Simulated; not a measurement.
# Al2TlMg5, a composed functional: a self-consistent calculation at fixed positions

Program: an electronic-structure code (development build), plane waves with its own PAW datasets. The cell is a crystal's, with a point defect. It was generated, and needn't be a real material.

## Input

Lengths are in Å, energies in eV and positions fractional. Keys for the starting density, mixing and convergence are left out.

```yaml
crystal:
  lattice:
    - [-2.338537, 2.574787, 4.363832]
    - [4.744007, -0.008292, 0.038822]
    - [2.321952, 6.908559, -3.951378]
  atoms:
    - { symbol: Al, position: [0.024588, 0.016682, 0.011794] }
    - { symbol: Al, position: [0.48193, 0.974211, 0.513823] }
    - { symbol: Tl, position: [0.257861, 0.489431, 0.244629] }
    - { symbol: Mg, position: [0.741349, 0.505245, 0.736761] }
    - { symbol: Mg, position: [0.394742, 0.785537, 0.866786] }
    - { symbol: Mg, position: [0.891164, 0.746501, 0.370436] }
    - { symbol: Mg, position: [0.128576, 0.22233, 0.620048] }
    - { symbol: Mg, position: [0.62711, 0.252917, 0.124941] }
kpoints:
  mp_grid: { grid: [4, 4, 3], shift: [0.5, 0.5, 0.5] }
magnetization:
  spin_polarized: false
scf:
  occupations: { method: fermi_dirac }
  lower_state_search: "off"
hamiltonian:
  pseudopotentials: { kind: paw }
  xc:
    exchange: { pbe: { weight: 1.0, kappa: 0.824, mu: 0.1218 } }
    correlation: pbesol
basis:
  ecutwfc: 420
```

## Result

- Free energy: -21900.1604 eV per cell, -2737.5201 eV per atom (its zero depends on the PAW datasets)
- Energy extrapolated to zero smearing: -21900.1060 eV per cell
- Valence electrons: 69
- k-points at the start of the run: 24
- Spin: not polarised

Electrons near each atom are the smooth valence density's integral over a sphere (radii in Å: Al 1.40, Tl 1.40, Mg 1.40). The spheres may overlap, only waves up to 11 Å⁻¹ are summed, and the values aren't ionic charges.

| Atom | Electrons |
|---|---|
| Al 1 | 1.77 |
| Al 2 | 1.80 |
| Tl 3 | 11.34 |
| Mg 4 | 8.83 |
| Mg 5 | 8.83 |
| Mg 6 | 8.81 |
| Mg 7 | 8.82 |
| Mg 8 | 8.80 |

Long-wave Fourier components of the smooth valence density, as its integral over the cell times exp(-iG·r), in electrons:

| h k l | d, Å | Re | Im |
|---|---|---|---|
| 0 0 1 | 7.971 | -0.74 | -2.45 |
| 1 0 0 | 5.081 | -1.17 | -2.00 |
| 1 0 1 | 4.302 | -15.9 | -1.22 |
| 1 0 -1 | 4.267 | -12.2 | 2.21 |
| 0 1 0 | 4.177 | -11.8 | -0.34 |
| 0 1 1 | 4.162 | -0.56 | 3.10 |
| 1 -1 0 | 4.146 | 1.51 | -1.44 |
| 1 -1 -1 | 4.116 | -15.5 | 1.51 |
| 0 0 2 | 3.986 | -15.2 | -2.35 |
| 0 1 -1 | 3.364 | 1.53 | -3.12 |
| 1 -1 1 | 3.356 | -12.9 | 1.19 |
| 0 1 2 | 3.340 | -12.9 | 0.51 |
| 1 -1 -2 | 3.308 | -0.11 | 1.99 |
| 1 0 2 | 3.150 | 1.83 | 0.00 |

This state isn't known to be the ground state.
